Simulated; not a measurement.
# NaOCNCr, HSE06: a self-consistent calculation at fixed positions

Program: an electronic-structure code (development build), plane waves with its own PAW datasets. The cell is a crystal's, with a point defect. It was generated, and needn't be a real material.

## Input

Lengths are in Å, energies in eV and positions fractional. Keys for the starting density, mixing and convergence are left out.

```yaml
crystal:
  lattice:
    - [1.264725, -3.64369, -0.045211]
    - [-0.012057, 1.997599, -3.299799]
    - [4.663503, 3.668923, 0.082581]
  atoms:
    - { symbol: Na, position: [0.482039, 0.490556, 0.490768] }
    - { symbol: O, position: [0.924917, 0.090939, 0.750026] }
    - { symbol: C, position: [0.99534, 0.993897, 0.982866] }
    - { symbol: "N", position: [0.088357, 0.96151, 0.216114] }
    - { symbol: Cr, position: [0.709825, 0.366641, 0.058176], spin: 3.0 }
kpoints:
  mp_grid: { grid: [3, 3, 2], shift: [0, 0, 0] }
magnetization:
  spin_polarized: true
scf:
  occupations: { method: fermi_dirac }
hamiltonian:
  pseudopotentials: { kind: paw }
  xc: hse06
basis:
  ecutwfc: 420
```

## Result

The hybrid ran on the mesh above. Its free energy and density were then corrected to a 5×5×3 mesh, by adding the change that a PBE run showed between the two meshes.

- Free energy: -6062.4969 eV per cell, -1212.4994 eV per atom (its zero depends on the PAW datasets)
- Valence electrons: 38
- k-points at the start of the run: 10
- Spin: collinear
- Total spin moment of the cell: about 4.5 μB

Electrons near each atom are the smooth valence density's integral over a sphere (radii in Å: Na 1.40, O 0.95, C 1.06, N 1.02, Cr 1.40). The spheres may overlap, only waves up to 11 Å⁻¹ are summed, and the values aren't ionic charges. The spin moments are the program's own, from other spheres that don't overlap.

| Atom | Electrons | Spin moment, μB |
|---|---|---|
| Na 1 | 8.23 | 0.00 |
| O 2 | 5.88 | 0.01 |
| C 3 | 5.12 | -0.09 |
| N 4 | 5.16 | -0.01 |
| Cr 5 | 13.23 | 3.41 |

Long-wave Fourier components of the smooth valence density, as its integral over the cell times exp(-iG·r), in electrons:

| h k l | d, Å | Re | Im |
|---|---|---|---|
| 0 0 1 | 5.518 | 7.65 | -3.39 |
| 0 1 0 | 3.328 | -3.78 | -9.36 |
| 1 0 0 | 3.304 | 0.37 | 9.21 |
| 1 -1 -1 | 3.250 | 0.41 | -10.4 |
| 1 0 -1 | 3.149 | 7.92 | 6.71 |
| 0 1 1 | 3.108 | 4.17 | -2.50 |
| 1 -1 0 | 3.086 | 8.30 | -6.39 |
| 0 0 2 | 2.759 | 7.88 | -6.21 |
| 0 1 -1 | 2.647 | 2.71 | -8.50 |
| 1 0 1 | 2.599 | 6.06 | 10.7 |
| 1 -1 -2 | 2.582 | 6.16 | -9.99 |
| 1 0 -2 | 2.385 | -16.0 | 4.86 |
| 1 -1 1 | 2.350 | -15.5 | -5.62 |
| 0 1 2 | 2.341 | -17.4 | -1.09 |

This state isn't known to be the ground state. A hybrid can settle in a wrong state on a partly filled d or f shell, so these values are doubtful.
